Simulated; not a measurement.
# Gd2Sb2, PBE +U: a self-consistent calculation at fixed positions

Program: an electronic-structure code (development build), plane waves with its own PAW datasets. The cell matches entry 9008639 of the Crystallography Open Database, at 1.022 times its volume per atom.

## Input

Lengths are in Å, energies in eV and positions fractional. Keys for the starting density, mixing and convergence are left out.

```yaml
crystal:
  lattice:
    - [3.13161346, 3.13161346, 6.26322693]
    - [6.26322693, 3.13161346, 3.13161346]
    - [3.13161346, 6.26322693, 3.13161346]
  atoms:
    - { symbol: Gd, position: [0.0, 0.0, 0.0] }
    - { symbol: Gd, position: [0.5, 0.5, 0.5] }
    - { symbol: Sb, position: [0.25, 0.25, 0.25] }
    - { symbol: Sb, position: [0.75, 0.75, 0.75] }
kpoints:
  mp_grid: { grid: [5, 5, 5], shift: [0.0, 0.0, 0.0] }
magnetization:
  spin_polarized: true
scf:
  occupations: { method: fermi_dirac, width: 0.0126 }
hamiltonian:
  pseudopotentials: { kind: paw }
  xc: pbe
  hubbard:
    projectors: all-electron-ortho-atomic
    sites: [{ species: Gd, l: f, u_eff: 3.95 }]
basis:
  ecutwfc: 420
```

## Result

- Free energy: -31637.7818 eV per cell, -7909.4454 eV per atom (its zero depends on the PAW datasets)
- Energy extrapolated to zero smearing: -31637.7815 eV per cell
- Valence electrons: 66
- k-points at the start of the run: 63 (the crystal's symmetry wasn't imposed)
- Spin: collinear
- Total spin moment of the cell: about 0.0 μB

Electrons near each atom are the smooth valence density's integral over a sphere (radii in Å: Gd 1.40, Sb 1.40). The spheres may overlap, only waves up to 11 Å⁻¹ are summed, and the values aren't ionic charges. The spin moments are the program's own, from other spheres that don't overlap.

| Atom | Electrons | Spin moment, μB |
|---|---|---|
| Gd 1 | 15.64 | 7.08 |
| Gd 2 | 15.64 | -7.08 |
| Sb 3 | 13.29 | 0.00 |
| Sb 4 | 13.29 | 0.00 |

Long-wave Fourier components of the smooth valence density, as its integral over the cell times exp(-iG·r), in electrons:

| h k l | d, Å | Re | Im |
|---|---|---|---|
| 0 1 1 | 3.616 | 3.25 | 0.00 |
| 1 0 1 | 3.616 | 3.25 | 0.00 |
| 1 1 0 | 3.616 | 3.25 | 0.00 |
| 2 2 2 | 3.616 | 3.26 | 0.00 |
| 1 1 2 | 3.132 | 39.8 | 0.00 |
| 2 1 1 | 3.132 | 39.8 | 0.00 |
| 1 2 1 | 3.132 | 39.8 | 0.00 |
| 1 0 -1 | 2.214 | 28.1 | 0.00 |
| 1 -1 0 | 2.214 | 28.1 | 0.00 |
| 0 1 -1 | 2.214 | 28.1 | 0.00 |
| 2 3 3 | 2.214 | 28.1 | 0.00 |
| 3 2 3 | 2.214 | 28.1 | 0.00 |
| 3 3 2 | 2.214 | 28.1 | 0.00 |
| 2 0 0 | 1.888 | 1.14 | 0.00 |

This state isn't known to be the ground state.
